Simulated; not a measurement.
# Ga4Na, PBE +U: a self-consistent calculation at fixed positions

Program: an electronic-structure code (development build), plane waves with its own PAW datasets. The cell is strained, with displaced atoms. It was generated, and needn't be a real material.

## Input

Lengths are in Å, energies in eV and positions fractional. Keys for the starting density, mixing and convergence are left out.

```yaml
crystal:
  lattice:
    - [-0.017414, 4.1377, -0.005497]
    - [4.200092, -0.017414, 0.004859]
    - [2.084902, 2.067426, -5.542179]
  atoms:
    - { symbol: Ga, position: [0.342524, 0.395673, 0.258121] }
    - { symbol: Ga, position: [0.576167, 0.618527, 0.781601] }
    - { symbol: Na, position: [0.960077, 0.978983, 0.02042] }
    - { symbol: Ga, position: [0.760013, 0.259117, 0.490931] }
    - { symbol: Ga, position: [0.22134, 0.710015, 0.511618] }
kpoints:
  mp_grid: { grid: [5, 5, 3], shift: [0.0, 0.0, 0.0] }
magnetization:
  spin_polarized: false
scf:
  occupations: { method: gaussian, width: 0.1192 }
  lower_state_search: "off"
hamiltonian:
  pseudopotentials: { kind: paw }
  xc: pbe
  hubbard:
    projectors: all-electron-ortho-atomic
    sites: [{ species: Ga, l: d, u_eff: 3.85 }]
basis:
  ecutwfc: 420
```

## Result

- Free energy: -16618.5360 eV per cell, -3323.7072 eV per atom (its zero depends on the PAW datasets)
- Energy extrapolated to zero smearing: -16618.5316 eV per cell
- Valence electrons: 61
- k-points at the start of the run: 38
- Spin: not polarised

Electrons near each atom are the smooth valence density's integral over a sphere (radii in Å: Ga 1.40, Na 1.40). The spheres may overlap, only waves up to 11 Å⁻¹ are summed, and the values aren't ionic charges.

| Atom | Electrons |
|---|---|
| Ga 1 | 12.30 |
| Ga 2 | 12.13 |
| Na 3 | 8.26 |
| Ga 4 | 12.18 |
| Ga 5 | 12.17 |

Eigenvalues of the Hubbard occupation matrices (for one spin):

- Ga 1 3d: 1.00 1.00 1.00 1.00 1.00
- Ga 2 3d: 1.00 1.00 1.00 1.00 1.00
- Ga 4 3d: 1.00 1.00 1.00 1.00 1.00
- Ga 5 3d: 1.00 1.00 1.00 1.00 1.00

Long-wave Fourier components of the smooth valence density, as its integral over the cell times exp(-iG·r), in electrons:

| h k l | d, Å | Re | Im |
|---|---|---|---|
| 0 0 1 | 5.542 | -13.3 | -1.05 |
| 0 1 0 | 3.930 | -11.7 | 1.35 |
| 0 1 1 | 3.925 | -5.12 | 2.64 |
| 1 0 1 | 3.880 | -8.69 | -1.10 |
| 1 0 0 | 3.873 | -5.27 | -1.92 |
| 1 -1 0 | 2.960 | 5.70 | 6.82 |
| 1 1 1 | 2.935 | 6.79 | 0.61 |
| 0 1 -1 | 2.777 | 20.1 | 2.84 |
| 0 0 2 | 2.771 | 6.75 | 2.33 |
| 0 1 2 | 2.771 | 16.9 | -4.18 |
| 1 0 2 | 2.759 | 17.3 | 0.04 |
| 1 0 -1 | 2.752 | 12.6 | 6.11 |
| 1 -1 1 | 2.615 | 24.7 | -0.54 |
| 1 -1 -1 | 2.607 | 23.3 | 1.28 |

This state isn't known to be the ground state.
